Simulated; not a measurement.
# Ge4Pd4, PBE with spin-orbit coupling: a self-consistent calculation at fixed positions

Program: an electronic-structure code (development build), plane waves with its own PAW datasets. The cell matches entry 1541126 of the Crystallography Open Database, at 1.037 times its volume per atom.

## Input

Lengths are in Å, energies in eV and positions fractional. Keys for the starting density, mixing and convergence are left out.

```yaml
crystal:
  lattice:
    - [5.852525, 0.0, 0.0]
    - [0.0, 3.523459, 0.0]
    - [0.0, 0.0, 6.335343]
  atoms:
    - { symbol: Ge, position: [0.19, 0.25, 0.575] }
    - { symbol: Ge, position: [0.31, 0.75, 0.075] }
    - { symbol: Ge, position: [0.69, 0.25, 0.925] }
    - { symbol: Ge, position: [0.81, 0.75, 0.425] }
    - { symbol: Pd, position: [0.005, 0.25, 0.188], spin: 1, spin_axis: [0.0, 0.0, 1.0] }
    - { symbol: Pd, position: [0.495, 0.75, 0.688], spin: 1, spin_axis: [0.0, 0.0, 1.0] }
    - { symbol: Pd, position: [0.505, 0.25, 0.312], spin: 1, spin_axis: [0.0, 0.0, 1.0] }
    - { symbol: Pd, position: [0.995, 0.75, 0.812], spin: 1, spin_axis: [0.0, 0.0, 1.0] }
kpoints:
  mp_grid: { grid: [3, 5, 3], shift: [0.5, 0.0, 0.5] }
magnetization:
  noncollinear: true
  spin_orbit: true
scf:
  occupations: { method: fermi_dirac }
hamiltonian:
  pseudopotentials: { kind: paw_fr }
  xc: pbe
basis:
  ecutwfc: 420
```

## Result

- Free energy: -45083.6238 eV per cell, -5635.4530 eV per atom (its zero depends on the PAW datasets)
- Energy extrapolated to zero smearing: -45083.5826 eV per cell
- Valence electrons: 128
- k-points at the start of the run: 12
- Spin: spinor wavefunctions, with every site's spin moment under 0.01 μB

Electrons near each atom are the smooth valence density's integral over a sphere (radii in Å: Ge 1.40, Pd 1.40). The spheres may overlap, only waves up to 11 Å⁻¹ are summed, and the values aren't ionic charges.

| Atom | Electrons |
|---|---|
| Ge 1 | 12.99 |
| Ge 2 | 12.99 |
| Ge 3 | 12.99 |
| Ge 4 | 12.99 |
| Pd 5 | 17.50 |
| Pd 6 | 17.50 |
| Pd 7 | 17.50 |
| Pd 8 | 17.50 |

Long-wave Fourier components of the smooth valence density, as its integral over the cell times exp(-iG·r), in electrons:

| h k l | d, Å | Re | Im |
|---|---|---|---|
| 1 0 1 | 4.299 | 6.94 | 0.00 |
| 1 0 -1 | 4.299 | 6.94 | 0.00 |
| 0 0 2 | 3.168 | -11.2 | 0.00 |
| 0 1 1 | 3.079 | -26.2 | 0.00 |
| 0 1 -1 | 3.079 | 26.2 | 0.00 |
| 2 0 0 | 2.926 | 17.9 | 0.00 |
| 1 0 2 | 2.786 | -28.6 | 0.00 |
| 1 0 -2 | 2.786 | 28.6 | 0.00 |
| 1 1 1 | 2.725 | 29.6 | 0.00 |
| 1 1 -1 | 2.725 | 29.6 | 0.00 |
| 1 -1 1 | 2.725 | -29.6 | 0.00 |
| 1 -1 -1 | 2.725 | -29.6 | 0.00 |
| 2 0 1 | 2.657 | 8.74 | 0.00 |
| 2 0 -1 | 2.657 | -8.74 | 0.00 |

This state isn't known to be the ground state.
